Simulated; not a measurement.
# Ni6Te2, a composed functional: a self-consistent calculation at fixed positions

Program: an electronic-structure code (development build), plane waves with its own PAW datasets. The cell is a known structure type with other elements put in, at an estimated volume. It was generated, and needn't be a real material.

## Input

Lengths are in Å, energies in eV and positions fractional. Keys for the starting density, mixing and convergence are left out.

```yaml
crystal:
  lattice:
    - [2.46442, -4.598041, 0.0]
    - [0.0, 2.959442, -4.296166]
    - [3.057243, 4.598041, 0.0]
  atoms:
    - { symbol: Ni, position: [0.892, 0.75, 0.75] }
    - { symbol: Ni, position: [0.25, 0.392, 0.75] }
    - { symbol: Ni, position: [0.608, 0.108, 0.75] }
    - { symbol: Ni, position: [0.108, 0.25, 0.25] }
    - { symbol: Ni, position: [0.75, 0.608, 0.25] }
    - { symbol: Ni, position: [0.392, 0.892, 0.25] }
    - { symbol: Te, position: [0.0, 0.0, 0.0] }
    - { symbol: Te, position: [0.5, 0.5, 0.5] }
kpoints:
  mp_grid: { grid: [4, 4, 4], shift: [0.0, 0.0, 0.5] }
magnetization:
  spin_polarized: false
scf:
  occupations: { method: fermi_dirac }
  lower_state_search: "off"
hamiltonian:
  pseudopotentials: { kind: paw }
  xc: { exchange: b88, correlation: pbe }
basis:
  ecutwfc: 420
```

## Result

- Free energy: -49071.9477 eV per cell, -6133.9935 eV per atom (its zero depends on the PAW datasets)
- Energy extrapolated to zero smearing: -49071.9069 eV per cell
- Valence electrons: 140
- k-points at the start of the run: 10
- Spin: not polarised

Electrons near each atom are the smooth valence density's integral over a sphere (radii in Å: Ni 1.38, Te 1.40). The spheres may overlap, only waves up to 11 Å⁻¹ are summed, and the values aren't ionic charges.

| Atom | Electrons |
|---|---|
| Ni 1 | 18.53 |
| Ni 2 | 18.53 |
| Ni 3 | 18.53 |
| Ni 4 | 18.53 |
| Ni 5 | 18.53 |
| Ni 6 | 18.53 |
| Te 7 | 16.54 |
| Te 8 | 16.54 |

Long-wave Fourier components of the smooth valence density, as its integral over the cell times exp(-iG·r), in electrons:

| h k l | d, Å | Re | Im |
|---|---|---|---|
| 0 1 1 | 3.787 | 30.0 | 0.00 |
| 1 0 -1 | 3.787 | 30.0 | 0.00 |
| 1 -1 0 | 3.787 | 30.0 | 0.00 |
| 1 -1 -2 | 2.752 | 10.5 | 0.00 |
| 0 1 -1 | 2.752 | 10.5 | 0.00 |
| 1 0 1 | 2.752 | 10.5 | 0.00 |
| 1 1 0 | 2.608 | -20.7 | 0.00 |
| 1 -2 -1 | 2.608 | -20.7 | 0.00 |
| 2 -1 -1 | 2.608 | -20.7 | 0.00 |
| 0 0 2 | 2.314 | -56.0 | 0.00 |
| 1 1 1 | 2.272 | -58.8 | 0.00 |
| 1 1 -1 | 2.272 | 58.8 | 0.00 |
| 1 -2 0 | 2.272 | -58.8 | 0.00 |
| 1 -2 -2 | 2.272 | 58.8 | 0.00 |

This state isn't known to be the ground state.
